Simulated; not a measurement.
# SiF, a composed functional: a self-consistent calculation at fixed positions

Program: an electronic-structure code (development build), plane waves with its own PAW datasets. The system is an isolated atom, molecule or cluster in a periodic box.

## Input

Lengths are in Å, energies in eV and positions fractional. Keys for the starting density, mixing and convergence are left out.

```yaml
crystal:
  lattice:
    - [11.757151, 0.0, 0.0]
    - [0.0, 11.757151, 0.0]
    - [0.0, 0.0, 11.757151]
  atoms:
    - { symbol: Si, position: [0.5, 0.5, 0.436269263], spin: 1.0 }
    - { symbol: F, position: [0.5, 0.5, 0.563730737], spin: 0.0 }
kpoints:
  mp_grid: { grid: [1, 1, 1], shift: [0.0, 0.0, 0.0] }
magnetization:
  spin_polarized: true
scf:
  occupations: { method: fermi_dirac }
hamiltonian:
  pseudopotentials: { kind: paw }
  xc: { exchange: rpw86, correlation: pbe }
basis:
  ecutwfc: 420
```

## Result

- Free energy: -1460.8908 eV per cell, -730.4454 eV per atom (its zero depends on the PAW datasets)
- Energy extrapolated to zero smearing: -1460.8214 eV per cell
- Valence electrons: 11
- k-points at the start of the run: 1
- Spin: collinear
- Total spin moment of the cell: about 1.0 μB

Electrons near each atom are the smooth valence density's integral over a sphere (radii in Å: Si 1.40, F 0.96). The spheres may overlap, only waves up to 11 Å⁻¹ are summed, and the values aren't ionic charges. The spin moments are the program's own, from other spheres that don't overlap.

| Atom | Electrons | Spin moment, μB |
|---|---|---|
| Si 1 | 4.61 | 0.05 |
| F 2 | 6.83 | 0.05 |

Long-wave Fourier components of the smooth valence density, as its integral over the cell times exp(-iG·r), in electrons:

| h k l | d, Å | Re | Im |
|---|---|---|---|
| 0 0 1 | 11.757 | -9.66 | 1.27 |
| 0 1 0 | 11.757 | -10.5 | 0.00 |
| 1 0 0 | 11.757 | -10.5 | 0.00 |
| 0 1 1 | 8.314 | 9.25 | -1.36 |
| 0 1 -1 | 8.314 | 9.25 | 1.36 |
| 1 0 1 | 8.314 | 9.25 | -1.36 |
| 1 0 -1 | 8.314 | 9.25 | 1.36 |
| 1 1 0 | 8.314 | 10.1 | 0.00 |
| 1 -1 0 | 8.314 | 10.1 | 0.00 |
| 1 1 1 | 6.788 | -8.88 | 1.43 |
| 1 1 -1 | 6.788 | -8.88 | -1.43 |
| 1 -1 1 | 6.788 | -8.88 | 1.43 |
| 1 -1 -1 | 6.788 | -8.88 | -1.43 |
| 0 0 2 | 5.879 | 6.35 | -2.70 |

This state isn't known to be the ground state.
